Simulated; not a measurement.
# Rb3Pd3Sb2, a composed functional: a self-consistent calculation at fixed positions

Program: an electronic-structure code (development build), plane waves with its own PAW datasets. The cell is disordered. It was generated, and needn't be a real material.

## Input

Lengths are in Å, energies in eV and positions fractional. Keys for the starting density, mixing and convergence are left out.

```yaml
crystal:
  lattice:
    - [6.249974, 0.477737, 1.235575]
    - [-0.739267, 6.313109, -1.540957]
    - [-0.488748, -0.482207, 6.659497]
  atoms:
    - { symbol: Rb, position: [0.60907, 0.042777, 0.512822] }
    - { symbol: Pd, position: [0.097663, 0.164454, 0.628424] }
    - { symbol: Pd, position: [0.972513, 0.359118, 0.346259] }
    - { symbol: Pd, position: [0.810116, 0.09995, 0.960458] }
    - { symbol: Sb, position: [0.805402, 0.626914, 0.178136] }
    - { symbol: Sb, position: [0.801899, 0.563456, 0.747982] }
    - { symbol: Rb, position: [0.20645, 0.923313, 0.124685] }
    - { symbol: Rb, position: [0.383374, 0.402896, 0.009169] }
kpoints:
  mp_grid: { grid: [3, 3, 3], shift: [0.0, 0.5, 0.0] }
magnetization:
  spin_polarized: false
scf:
  occupations: { method: fermi_dirac }
  lower_state_search: "off"
hamiltonian:
  pseudopotentials: { kind: paw }
  xc: { exchange: rpbe, correlation: lda }
basis:
  ecutwfc: 420
```

## Result

- Free energy: -44148.4753 eV per cell, -5518.5594 eV per atom (its zero depends on the PAW datasets)
- Energy extrapolated to zero smearing: -44148.3855 eV per cell
- Valence electrons: 111
- k-points at the start of the run: 14
- Spin: not polarised

Electrons near each atom are the smooth valence density's integral over a sphere (radii in Å: Rb 1.40, Pd 1.40, Sb 1.40). The spheres may overlap, only waves up to 11 Å⁻¹ are summed, and the values aren't ionic charges.

| Atom | Electrons |
|---|---|
| Rb 1 | 7.53 |
| Pd 2 | 17.17 |
| Pd 3 | 17.25 |
| Pd 4 | 17.11 |
| Sb 5 | 13.21 |
| Sb 6 | 13.07 |
| Rb 7 | 7.53 |
| Rb 8 | 7.55 |

Long-wave Fourier components of the smooth valence density, as its integral over the cell times exp(-iG·r), in electrons:

| h k l | d, Å | Re | Im |
|---|---|---|---|
| 0 0 1 | 6.366 | 5.90 | -1.28 |
| 1 0 0 | 6.337 | 35.1 | 26.2 |
| 0 1 0 | 6.239 | -2.60 | -24.4 |
| 0 1 -1 | 5.284 | -6.33 | 1.14 |
| 1 0 1 | 4.722 | -9.44 | 7.36 |
| 1 -1 0 | 4.568 | 3.97 | 5.35 |
| 1 1 0 | 4.334 | -11.8 | -26.2 |
| 1 -1 1 | 4.330 | 4.03 | 8.34 |
| 1 0 -1 | 4.292 | -7.38 | 13.3 |
| 0 1 1 | 3.925 | 7.82 | 19.2 |
| 1 1 -1 | 3.832 | 19.2 | 13.2 |
| 1 1 1 | 3.376 | 16.5 | 24.4 |
| 1 -1 -1 | 3.299 | 5.93 | -17.0 |
| 0 1 -2 | 3.240 | 16.0 | -6.46 |

This state isn't known to be the ground state.
